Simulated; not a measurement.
# TiCs2Cl6, PBE: a self-consistent calculation at fixed positions

Program: an electronic-structure code (development build), plane waves with its own PAW datasets. The cell is a slab in vacuum. It was generated, and needn't be a real material.

## Input

Lengths are in Å, energies in eV and positions fractional. Keys for the starting density, mixing and convergence are left out.

```yaml
crystal:
  lattice:
    - [7.522135, 0.0, 0.0]
    - [3.904784, 6.422544, 0.0]
    - [0.0, 0.0, 18.350176]
  atoms:
    - { symbol: Ti, position: [0.02881, 0.043056, 0.040551] }
    - { symbol: Cs, position: [0.354987, 0.389431, 0.111106] }
    - { symbol: Cs, position: [0.987491, 0.081392, 0.268267] }
    - { symbol: Cl, position: [0.318868, 0.911086, 0.106455] }
    - { symbol: Cl, position: [0.465592, 0.564822, 0.275745] }
    - { symbol: Cl, position: [0.014471, 0.569512, 0.274305] }
    - { symbol: Cl, position: [0.867481, 0.892999, 0.107497] }
    - { symbol: Cl, position: [0.867741, 0.362192, 0.106072] }
    - { symbol: Cl, position: [0.468468, 0.108036, 0.274174] }
kpoints:
  mp_grid: { grid: [3, 3, 1], shift: [0.0, 0.5, 0.0] }
magnetization:
  spin_polarized: false
scf:
  occupations: { method: fermi_dirac }
  lower_state_search: "off"
hamiltonian:
  pseudopotentials: { kind: paw }
  xc: pbe
basis:
  ecutwfc: 420
```

## Result

- Free energy: -20327.1504 eV per cell, -2258.5723 eV per atom (its zero depends on the PAW datasets)
- Energy extrapolated to zero smearing: -20326.9087 eV per cell
- Valence electrons: 72
- k-points at the start of the run: 5
- Spin: not polarised

Electrons near each atom are the smooth valence density's integral over a sphere (radii in Å: Ti 1.40, Cs 1.40, Cl 1.28). The spheres may overlap, only waves up to 11 Å⁻¹ are summed, and the values aren't ionic charges.

| Atom | Electrons |
|---|---|
| Ti 1 | 10.82 |
| Cs 2 | 6.67 |
| Cs 3 | 6.68 |
| Cl 4 | 6.21 |
| Cl 5 | 6.03 |
| Cl 6 | 6.01 |
| Cl 7 | 6.16 |
| Cl 8 | 6.17 |
| Cl 9 | 6.02 |

Long-wave Fourier components of the smooth valence density, as its integral over the cell times exp(-iG·r), in electrons:

| h k l | d, Å | Re | Im |
|---|---|---|---|
| 0 0 1 | 18.350 | 29.7 | -50.7 |
| 0 0 2 | 9.175 | -11.2 | -24.4 |
| 1 1 0 | 6.554 | 12.3 | -1.79 |
| 1 0 0 | 6.427 | 12.3 | -6.19 |
| 0 1 0 | 6.423 | 10.0 | -6.71 |
| 1 1 1 | 6.172 | 11.6 | -9.03 |
| 1 1 -1 | 6.172 | 8.71 | 0.31 |
| 0 0 3 | 6.117 | 6.71 | -6.72 |
| 1 0 1 | 6.066 | 7.01 | -6.68 |
| 1 0 -1 | 6.066 | 15.3 | 1.54 |
| 0 1 1 | 6.062 | 6.61 | -6.13 |
| 0 1 -1 | 6.062 | 14.5 | -1.54 |
| 1 1 2 | 5.333 | 4.52 | -11.8 |
| 1 1 -2 | 5.333 | 9.12 | 0.10 |

This state isn't known to be the ground state.
